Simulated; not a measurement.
# Pb2ClF2, PBE: a self-consistent calculation at fixed positions

Program: an electronic-structure code (development build), plane waves with its own PAW datasets. The cell is a crystal's, with a point defect. It was generated, and needn't be a real material.

## Input

Lengths are in Å, energies in eV and positions fractional. Keys for the starting density, mixing and convergence are left out.

```yaml
crystal:
  lattice:
    - [4.114015, -0.030947, -0.050446]
    - [-0.030947, 4.104565, -0.055367]
    - [-0.088928, -0.097603, 7.26447]
  atoms:
    - { symbol: Pb, position: [0.008434, 0.542762, 0.208896] }
    - { symbol: Pb, position: [0.490112, 0.002509, 0.807152] }
    - { symbol: Cl, position: [0.988985, 0.496122, 0.640502] }
    - { symbol: F, position: [0.525545, 0.46544, 0.992659] }
    - { symbol: F, position: [0.964994, 0.991492, 0.984243] }
kpoints:
  mp_grid: { grid: [5, 5, 3], shift: [0.5, 0.0, 0.5] }
magnetization:
  spin_polarized: false
scf:
  occupations: { method: fermi_dirac, width: 0.0207 }
  lower_state_search: "off"
hamiltonian:
  pseudopotentials: { kind: paw }
  xc: pbe
basis:
  ecutwfc: 420
```

## Result

- Free energy: -26511.0973 eV per cell, -5302.2195 eV per atom (its zero depends on the PAW datasets)
- Energy extrapolated to zero smearing: -26511.0952 eV per cell
- Valence electrons: 49
- k-points at the start of the run: 38
- Spin: not polarised

Electrons near each atom are the smooth valence density's integral over a sphere (radii in Å: Pb 1.40, Cl 1.28, F 0.96). The spheres may overlap, only waves up to 11 Å⁻¹ are summed, and the values aren't ionic charges.

| Atom | Electrons |
|---|---|
| Pb 1 | 11.77 |
| Pb 2 | 11.80 |
| Cl 3 | 6.19 |
| F 4 | 6.68 |
| F 5 | 6.69 |

Long-wave Fourier components of the smooth valence density, as its integral over the cell times exp(-iG·r), in electrons:

| h k l | d, Å | Re | Im |
|---|---|---|---|
| 0 0 1 | 7.261 | 16.8 | 5.42 |
| 1 0 0 | 4.113 | 4.91 | 1.57 |
| 0 1 0 | 4.103 | -4.40 | 1.25 |
| 0 0 2 | 3.630 | -3.48 | -1.21 |
| 1 0 -1 | 3.617 | -3.38 | 14.7 |
| 0 1 -1 | 3.615 | 1.38 | -13.6 |
| 1 0 1 | 3.541 | -3.99 | -11.0 |
| 0 1 1 | 3.531 | 6.14 | 12.6 |
| 1 -1 0 | 2.928 | -7.30 | -3.35 |
| 1 1 0 | 2.882 | -6.63 | 3.34 |
| 0 1 -2 | 2.756 | 0.24 | -13.6 |
| 1 0 -2 | 2.756 | -1.52 | 12.9 |
| 1 -1 1 | 2.717 | 7.07 | -3.08 |
| 1 -1 -1 | 2.713 | 8.60 | 0.04 |

This state isn't known to be the ground state.
